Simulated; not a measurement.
# Ga2, a composed functional: a self-consistent calculation at fixed positions

Program: an electronic-structure code (development build), plane waves with its own PAW datasets. The system is an isolated atom, molecule or cluster in a periodic box.

## Input

Lengths are in Å, energies in eV and positions fractional. Keys for the starting density, mixing and convergence are left out.

```yaml
crystal:
  lattice:
    - [12.317474, 0.0, 0.0]
    - [0.0, 11.464203, 0.0]
    - [0.0, 0.0, 10.748064]
  atoms:
    - { symbol: Ga, position: [0.425580158, 0.552634791, 0.53333409], spin: 1.0 }
    - { symbol: Ga, position: [0.574419842, 0.447365209, 0.46666591], spin: 1.0 }
kpoints:
  mp_grid: { grid: [1, 1, 1], shift: [0.0, 0.0, 0.0] }
magnetization:
  spin_polarized: true
scf:
  occupations: { method: cold, width: 0.0114 }
hamiltonian:
  pseudopotentials: { kind: paw }
  xc: { exchange: r2scan, correlation: pbesol }
basis:
  ecutwfc: 500
```

## Result

- Free energy: -7586.3447 eV per cell, -3793.1724 eV per atom (its zero depends on the PAW datasets)
- Energy extrapolated to zero smearing: -7586.3447 eV per cell
- Valence electrons: 26
- k-points at the start of the run: 1
- Spin: collinear
- Total spin moment of the cell: about 2.0 μB

Electrons near each atom are the smooth valence density's integral over a sphere (radii in Å: Ga 1.40). The spheres may overlap, only waves up to 11 Å⁻¹ are summed, and the values aren't ionic charges. The spin moments are the program's own, from other spheres that don't overlap.

| Atom | Electrons | Spin moment, μB |
|---|---|---|
| Ga 1 | 11.68 | 0.15 |
| Ga 2 | 11.68 | 0.15 |

Long-wave Fourier components of the smooth valence density, as its integral over the cell times exp(-iG·r), in electrons:

| h k l | d, Å | Re | Im |
|---|---|---|---|
| 1 0 0 | 12.318 | -22.6 | 0.00 |
| 0 1 0 | 11.464 | -23.8 | 0.00 |
| 0 0 1 | 10.748 | -24.4 | 0.00 |
| 1 1 0 | 8.392 | 24.2 | 0.00 |
| 1 -1 0 | 8.392 | 17.3 | 0.00 |
| 1 0 1 | 8.098 | 23.5 | 0.00 |
| 1 0 -1 | 8.098 | 19.1 | 0.00 |
| 0 1 1 | 7.841 | 20.8 | 0.00 |
| 0 1 -1 | 7.841 | 24.0 | 0.00 |
| 1 1 1 | 6.614 | -23.5 | 0.00 |
| 1 1 -1 | 6.614 | -22.2 | 0.00 |
| 1 -1 1 | 6.614 | -19.7 | 0.00 |
| 1 -1 -1 | 6.614 | -12.9 | 0.00 |
| 2 0 0 | 6.159 | 14.0 | 0.00 |

This state isn't known to be the ground state.
